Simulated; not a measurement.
# Cu2O2, PBE +U: a self-consistent calculation at fixed positions

Program: an electronic-structure code (development build), plane waves with its own PAW datasets. The cell is a known structure type with other elements put in, at an estimated volume. It was generated, and needn't be a real material.

## Input

Lengths are in Å, energies in eV and positions fractional. Keys for the starting density, mixing and convergence are left out.

```yaml
crystal:
  lattice:
    - [2.29726828, 2.29726828, 0.0]
    - [-2.29726828, 2.29726828, 0.0]
    - [0.0, 0.0, 4.59453655]
  atoms:
    - { symbol: Cu, position: [0.0, 0.0, 0.0], spin: 1.0 }
    - { symbol: Cu, position: [0.5, 0.5, 0.5], spin: 1.0 }
    - { symbol: O, position: [0.5, 0.0, 0.25] }
    - { symbol: O, position: [0.0, 0.5, 0.75] }
kpoints:
  mp_grid: { grid: [6, 6, 4], shift: [0.0, 0.0, 0.5] }
magnetization:
  spin_polarized: true
scf:
  occupations: { method: fermi_dirac, width: 0.035 }
hamiltonian:
  pseudopotentials: { kind: paw }
  xc: pbe
  hubbard:
    projectors: all-electron-ortho-atomic
    sites: [{ species: Cu, l: d, u_eff: 5.35 }]
basis:
  ecutwfc: 420
```

## Result

- Free energy: -14379.3718 eV per cell, -3594.8429 eV per atom (its zero depends on the PAW datasets)
- Energy extrapolated to zero smearing: -14379.3648 eV per cell
- Valence electrons: 50
- k-points at the start of the run: 20
- Spin: collinear
- Total spin moment of the cell: about 1.6 μB

Electrons near each atom are the smooth valence density's integral over a sphere (radii in Å: Cu 1.40, O 0.95). The spheres may overlap, only waves up to 11 Å⁻¹ are summed, and the values aren't ionic charges. The spin moments are the program's own, from other spheres that don't overlap.

| Atom | Electrons | Spin moment, μB |
|---|---|---|
| Cu 1 | 18.83 | 0.40 |
| Cu 2 | 18.83 | 0.40 |
| O 3 | 5.59 | 0.40 |
| O 4 | 5.59 | 0.40 |

Long-wave Fourier components of the smooth valence density, as its integral over the cell times exp(-iG·r), in electrons:

| h k l | d, Å | Re | Im |
|---|---|---|---|
| 0 1 1 | 2.653 | 27.4 | -8.08 |
| 0 1 -1 | 2.653 | 27.4 | 8.08 |
| 1 0 1 | 2.653 | 27.4 | 8.08 |
| 1 0 -1 | 2.653 | 27.4 | -8.08 |
| 1 1 0 | 2.297 | 18.2 | 0.00 |
| 1 -1 0 | 2.297 | 18.2 | 0.00 |
| 0 0 2 | 2.297 | 18.2 | 0.00 |
| 0 2 0 | 1.624 | 23.1 | 0.00 |
| 2 0 0 | 1.624 | 23.1 | 0.00 |
| 1 1 2 | 1.624 | 23.1 | 0.00 |
| 1 1 -2 | 1.624 | 23.1 | 0.00 |
| 1 -1 2 | 1.624 | 23.1 | 0.00 |
| 1 -1 -2 | 1.624 | 23.1 | 0.00 |
| 1 2 1 | 1.385 | 15.6 | 2.90 |

This state isn't known to be the ground state.
